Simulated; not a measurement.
# I2O6Li2, a composed functional: a self-consistent calculation at fixed positions

Program: an electronic-structure code (development build), plane waves with its own PAW datasets. The cell matches entry 1529711 of the Crystallography Open Database, at 0.998 times its volume per atom.

## Input

Lengths are in Å, energies in eV and positions fractional. Keys for the starting density, mixing and convergence are left out.

```yaml
crystal:
  lattice:
    - [2.740215, 4.746189, 0.0]
    - [-2.740215, 4.746189, 0.0]
    - [0.0, 0.0, 5.173631]
  atoms:
    - { symbol: I, position: [0.3333, 0.3334, 0.25] }
    - { symbol: I, position: [0.6666, 0.6667, 0.75] }
    - { symbol: O, position: [0.33, 0.67, 0.0] }
    - { symbol: O, position: [0.33, 0.0, 0.5] }
    - { symbol: O, position: [0.0, 0.33, 0.0] }
    - { symbol: O, position: [0.67, 0.33, 0.5] }
    - { symbol: O, position: [0.67, 0.0, 0.0] }
    - { symbol: O, position: [0.0, 0.67, 0.5] }
    - { symbol: Li, position: [0.0, 0.0, 0.25] }
    - { symbol: Li, position: [0.0, 0.0, 0.75] }
kpoints:
  mp_grid: { grid: [4, 4, 4], shift: [0.0, 0.0, 0.0] }
magnetization:
  spin_polarized: false
scf:
  occupations: { method: tetrahedron }
  lower_state_search: "off"
hamiltonian:
  pseudopotentials: { kind: paw }
  xc: { exchange: { slater: 0.72, pbe: 0.28 }, correlation: vwn5 }
basis:
  ecutwfc: 420
```

## Result

- Free energy: -18597.6434 eV per cell, -1859.7643 eV per atom (its zero depends on the PAW datasets)
- Valence electrons: 76
- k-points at the start of the run: 24
- Spin: not polarised

Electrons near each atom are the smooth valence density's integral over a sphere (radii in Å: I 1.40, O 0.95, Li 1.40). The spheres may overlap, only waves up to 11 Å⁻¹ are summed, and the values aren't ionic charges.

| Atom | Electrons |
|---|---|
| I 1 | 14.72 |
| I 2 | 14.72 |
| O 3 | 5.51 |
| O 4 | 5.51 |
| O 5 | 5.51 |
| O 6 | 5.51 |
| O 7 | 5.51 |
| O 8 | 5.51 |
| Li 9 | 2.94 |
| Li 10 | 2.94 |

Long-wave Fourier components of the smooth valence density, as the integral over the cell of the density times exp(-iG·r), in electrons:

| h k l | d, Å | Re | Im |
|---|---|---|---|
| 0 1 0 | 4.746 | -8.06 | 0.00 |
| 1 0 0 | 4.746 | -8.06 | 0.00 |
| 1 1 0 | 4.746 | -8.06 | 0.00 |
| 0 1 1 | 3.497 | -18.9 | 0.01 |
| 0 1 -1 | 3.497 | 18.9 | -0.01 |
| 1 0 1 | 3.497 | -18.9 | -0.01 |
| 1 0 -1 | 3.497 | 18.9 | 0.01 |
| 1 1 1 | 3.497 | 18.9 | 0.00 |
| 1 1 -1 | 3.497 | -18.9 | 0.00 |
| 1 -1 0 | 2.740 | 9.29 | 0.01 |
| 1 2 0 | 2.740 | 9.29 | -0.01 |
| 2 1 0 | 2.740 | 9.29 | 0.01 |
| 0 0 2 | 2.587 | 2.98 | 0.00 |
| 1 -1 1 | 2.421 | 0.00 | 19.4 |

This state isn't known to be the ground state.
